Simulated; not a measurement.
# CdSr2, PBE0: a self-consistent calculation at fixed positions

Program: an electronic-structure code (development build), plane waves with its own PAW datasets. The cell is a known structure type with other elements put in, then strained and with its atoms displaced. It was generated, and needn't be a real material.

## Input

Lengths are in Å, energies in eV and positions fractional. Keys for the starting density, mixing and convergence are left out.

```yaml
crystal:
  lattice:
    - [0.01118, 4.115163, 0.010869]
    - [4.113859, 0.01118, 0.00152]
    - [2.059816, 2.043835, -7.324189]
  atoms:
    - { symbol: Cd, position: [0.00837, 0.014634, 0.995178] }
    - { symbol: Sr, position: [0.364629, 0.374301, 0.259976] }
    - { symbol: Sr, position: [0.630095, 0.616669, 0.748293] }
kpoints:
  mp_grid: { grid: [3, 3, 2], shift: [0, 0, 0] }
magnetization:
  spin_polarized: false
scf:
  occupations: { method: gaussian, width: 0.0169 }
hamiltonian:
  pseudopotentials: { kind: paw }
  xc: pbe0
basis:
  ecutwfc: 420
```

## Result

The hybrid ran on the mesh above. Its free energy and density were then corrected to a 5×5×3 mesh, by adding the change that a PBE run showed between the two meshes.

- Free energy: -15351.1501 eV per cell, -5117.0500 eV per atom (its zero depends on the PAW datasets)
- Valence electrons: 40
- k-points at the start of the run: 10
- Spin: not polarised

Electrons near each atom are the smooth valence density's integral over a sphere (radii in Å: Cd 1.40, Sr 1.40). The spheres may overlap, only waves up to 11 Å⁻¹ are summed, and the values aren't ionic charges.

| Atom | Electrons |
|---|---|
| Cd 1 | 18.74 |
| Sr 2 | 7.96 |
| Sr 3 | 7.97 |

Long-wave Fourier components of the smooth valence density, as its integral over the cell times exp(-iG·r), in electrons:

| h k l | d, Å | Re | Im |
|---|---|---|---|
| 0 0 1 | 7.330 | 18.0 | 0.59 |
| 1 0 0 | 3.967 | 7.69 | -0.96 |
| 0 1 0 | 3.962 | 7.04 | -1.70 |
| 0 1 1 | 3.960 | 7.77 | -1.00 |
| 1 0 1 | 3.957 | 7.18 | -0.27 |
| 0 0 2 | 3.665 | 3.96 | 1.50 |
| 1 0 -1 | 3.156 | 21.2 | -0.84 |
| 0 1 -1 | 3.148 | 20.6 | -1.33 |
| 0 1 2 | 3.146 | 21.3 | -0.62 |
| 1 0 2 | 3.140 | 20.7 | -0.14 |
| 1 1 1 | 2.917 | 21.9 | -1.33 |
| 1 -1 0 | 2.901 | 22.0 | 0.41 |
| 1 1 0 | 2.715 | 12.0 | -1.81 |
| 1 1 2 | 2.707 | 11.8 | -1.03 |

This state isn't known to be the ground state.
